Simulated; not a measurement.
# Hf, a composed functional: a self-consistent calculation at fixed positions

Program: an electronic-structure code (development build), plane waves with its own PAW datasets. The cell is a known structure type with other elements put in, at an estimated volume. It was generated, and needn't be a real material.

## Input

Lengths are in Å, energies in eV and positions fractional. Keys for the starting density, mixing and convergence are left out.

```yaml
crystal:
  lattice:
    - [0.0, 2.392875, 2.392875]
    - [2.392875, 0.0, 2.392875]
    - [2.392875, 2.392875, 0.0]
  atoms:
    - { symbol: Hf, position: [0.0, 0.0, 0.0] }
kpoints:
  mp_grid: { grid: [4, 4, 4], shift: [0, 0, 0] }
magnetization:
  spin_polarized: false
scf:
  occupations: { method: methfessel_paxton, width: 0.2802 }
hamiltonian:
  pseudopotentials: { kind: paw }
  xc: { preset: r2scan0, exx: 0.164 }
basis:
  ecutwfc: 500
```

## Result

The hybrid ran on the mesh above. Its free energy and density were then corrected to a 6×6×6 mesh, by adding the change that an r2SCAN run showed between the two meshes.

- Free energy: -15729.7857 eV per cell, -15729.7857 eV per atom (its zero depends on the PAW datasets)
- Valence electrons: 26
- k-points at the start of the run: 8
- Spin: not polarised

Electrons near each atom are the smooth valence density's integral over a sphere (radii in Å: Hf 1.40). The spheres may overlap, only waves up to 11 Å⁻¹ are summed, and the values aren't ionic charges.

| Atom | Electrons |
|---|---|
| Hf 1 | 23.66 |

Long-wave Fourier components of the smooth valence density, as its integral over the cell times exp(-iG·r), in electrons:

| h k l | d, Å | Re | Im |
|---|---|---|---|
| 0 1 0 | 2.763 | 16.3 | 0.00 |
| 1 0 0 | 2.763 | 16.3 | 0.00 |
| 1 1 1 | 2.763 | 16.3 | 0.00 |
| 0 0 1 | 2.763 | 16.3 | 0.00 |
| 0 1 1 | 2.393 | 14.5 | 0.00 |
| 1 0 1 | 2.393 | 14.5 | 0.00 |
| 1 1 0 | 2.393 | 14.5 | 0.00 |
| 1 -1 0 | 1.692 | 9.80 | 0.00 |
| 0 1 -1 | 1.692 | 9.80 | 0.00 |
| 1 0 -1 | 1.692 | 9.80 | 0.00 |
| 1 2 1 | 1.692 | 9.80 | 0.00 |
| 2 1 1 | 1.692 | 9.80 | 0.00 |
| 1 1 2 | 1.692 | 9.80 | 0.00 |
| 0 2 1 | 1.443 | 7.24 | 0.00 |

This state isn't known to be the ground state.
